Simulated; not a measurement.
# F6Cs2Ge, a composed functional: a self-consistent calculation at fixed positions

Program: an electronic-structure code (development build), plane waves with its own PAW datasets. The cell is a crystal's, with a point defect. It was generated, and needn't be a real material.

## Input

Lengths are in Å, energies in eV and positions fractional. Keys for the starting density, mixing and convergence are left out.

```yaml
crystal:
  lattice:
    - [-0.050807, 4.35354, 4.42257]
    - [4.272416, 0.021947, 4.349816]
    - [4.285275, 4.293645, 0.009088]
  atoms:
    - { symbol: F, position: [0.985932, 0.975483, 0.996033] }
    - { symbol: Cs, position: [0.22407, 0.219459, 0.271997] }
    - { symbol: Cs, position: [0.742205, 0.723214, 0.773334] }
    - { symbol: F, position: [0.799499, 0.176827, 0.221681] }
    - { symbol: F, position: [0.277853, 0.746866, 0.208926] }
    - { symbol: F, position: [0.170177, 0.797289, 0.802114] }
    - { symbol: F, position: [0.775257, 0.204575, 0.823068] }
    - { symbol: F, position: [0.206015, 0.220322, 0.800026] }
    - { symbol: Ge, position: [0.786715, 0.80877, 0.212553] }
kpoints:
  mp_grid: { grid: [4, 4, 4], shift: [0.0, 0.5, 0.5] }
magnetization:
  spin_polarized: false
scf:
  occupations: { method: gaussian, width: 0.0689 }
  lower_state_search: "off"
hamiltonian:
  pseudopotentials: { kind: paw }
  xc:
    exchange: { pbe: { weight: 1.0, kappa: 0.485, mu: 0.2624 } }
    correlation: lyp
basis:
  ecutwfc: 420
```

## Result

- Free energy: -20540.3378 eV per cell, -2282.2598 eV per atom (its zero depends on the PAW datasets)
- Energy extrapolated to zero smearing: -20540.3156 eV per cell
- Valence electrons: 74
- k-points at the start of the run: 32
- Spin: not polarised

Electrons near each atom are the smooth valence density's integral over a sphere (radii in Å: F 0.96, Cs 1.40, Ge 1.40). The spheres may overlap, only waves up to 11 Å⁻¹ are summed, and the values aren't ionic charges.

| Atom | Electrons |
|---|---|
| F 1 | 6.87 |
| Cs 2 | 6.69 |
| Cs 3 | 6.69 |
| F 4 | 6.59 |
| F 5 | 6.59 |
| F 6 | 6.60 |
| F 7 | 6.64 |
| F 8 | 6.59 |
| Ge 9 | 13.57 |

Long-wave Fourier components of the smooth valence density, as its integral over the cell times exp(-iG·r), in electrons:

| h k l | d, Å | Re | Im |
|---|---|---|---|
| 1 0 0 | 5.073 | 16.2 | 6.04 |
| 1 1 1 | 4.994 | 15.9 | 5.62 |
| 0 0 1 | 4.981 | 18.7 | -5.66 |
| 0 1 0 | 4.962 | 18.0 | 5.95 |
| 1 1 0 | 4.381 | 6.05 | 4.07 |
| 1 0 1 | 4.312 | 14.2 | 4.20 |
| 0 1 1 | 4.304 | 15.4 | -1.05 |
| 2 1 1 | 3.102 | -1.99 | 11.6 |
| 1 0 -1 | 3.093 | -0.12 | 0.89 |
| 1 -1 0 | 3.059 | 8.39 | 4.39 |
| 1 2 1 | 3.048 | 0.33 | 7.41 |
| 0 1 -1 | 3.045 | -0.55 | 4.67 |
| 1 1 2 | 3.033 | 7.37 | 1.01 |
| 2 1 0 | 2.660 | -3.28 | 0.56 |

This state isn't known to be the ground state.
